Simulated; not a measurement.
# Er2As4Cu2, PBE: a self-consistent calculation at fixed positions

Program: an electronic-structure code (development build), plane waves with its own PAW datasets. The cell matches entry 8100827 of the Crystallography Open Database, at 1.001 times its volume per atom.

## Input

Lengths are in Å, energies in eV and positions fractional. Keys for the starting density, mixing and convergence are left out.

```yaml
crystal:
  lattice:
    - [3.86639278, 0.0, 0.0]
    - [0.0, 3.86639278, 0.0]
    - [0.0, 0.0, 9.80553222]
  atoms:
    - { symbol: Er, position: [0.25, 0.25, 0.23673] }
    - { symbol: Er, position: [0.75, 0.75, 0.76327] }
    - { symbol: As, position: [0.75, 0.25, 0.0] }
    - { symbol: As, position: [0.25, 0.75, 0.0] }
    - { symbol: As, position: [0.75, 0.75, 0.33681] }
    - { symbol: As, position: [0.25, 0.25, 0.66319] }
    - { symbol: Cu, position: [0.75, 0.25, 0.5] }
    - { symbol: Cu, position: [0.25, 0.75, 0.5] }
kpoints:
  mp_grid: { grid: [5, 5, 2], shift: [0.0, 0.0, 0.0] }
magnetization:
  spin_polarized: true
scf:
  occupations: { method: fermi_dirac }
hamiltonian:
  pseudopotentials: { kind: paw }
  xc: pbe
basis:
  ecutwfc: 420
```

## Result

- Free energy: -56855.3593 eV per cell, -7106.9199 eV per atom (its zero depends on the PAW datasets)
- Energy extrapolated to zero smearing: -56855.2413 eV per cell
- Valence electrons: 142
- k-points at the start of the run: 26 (the crystal's symmetry wasn't imposed)
- Spin: collinear
- Total spin moment of the cell: about 0.0 μB

Electrons near each atom are the smooth valence density's integral over a sphere (radii in Å: Er 1.40, As 1.40, Cu 1.40). The spheres may overlap, only waves up to 11 Å⁻¹ are summed, and the values aren't ionic charges. The spin moments are the program's own, from other spheres that don't overlap.

| Atom | Electrons | Spin moment, μB |
|---|---|---|
| Er 1 | 19.97 | -2.62 |
| Er 2 | 19.97 | 2.62 |
| As 3 | 14.07 | -0.02 |
| As 4 | 14.07 | 0.02 |
| As 5 | 14.33 | -0.01 |
| As 6 | 14.33 | 0.01 |
| Cu 7 | 18.71 | 0.00 |
| Cu 8 | 18.71 | 0.00 |

Long-wave Fourier components of the smooth valence density, as its integral over the cell times exp(-iG·r), in electrons:

| h k l | d, Å | Re | Im |
|---|---|---|---|
| 0 0 1 | 9.806 | -19.6 | 0.00 |
| 0 0 2 | 4.903 | 11.5 | 0.00 |
| 0 1 1 | 3.597 | -12.8 | 0.00 |
| 0 1 -1 | 3.597 | 12.8 | 0.00 |
| 1 0 1 | 3.597 | -12.8 | 0.00 |
| 1 0 -1 | 3.597 | 12.8 | 0.00 |
| 0 0 3 | 3.268 | 4.48 | 0.00 |
| 0 1 2 | 3.036 | -22.8 | 0.00 |
| 0 1 -2 | 3.036 | 22.8 | 0.00 |
| 1 0 2 | 3.036 | -22.8 | 0.00 |
| 1 0 -2 | 3.036 | 22.8 | 0.00 |
| 1 1 0 | 2.734 | 0.79 | 0.00 |
| 1 -1 0 | 2.734 | -0.79 | 0.00 |
| 1 1 1 | 2.634 | -1.63 | 0.00 |

This state isn't known to be the ground state. An open f shell has many self-consistent states, and a run often ends in a higher one.
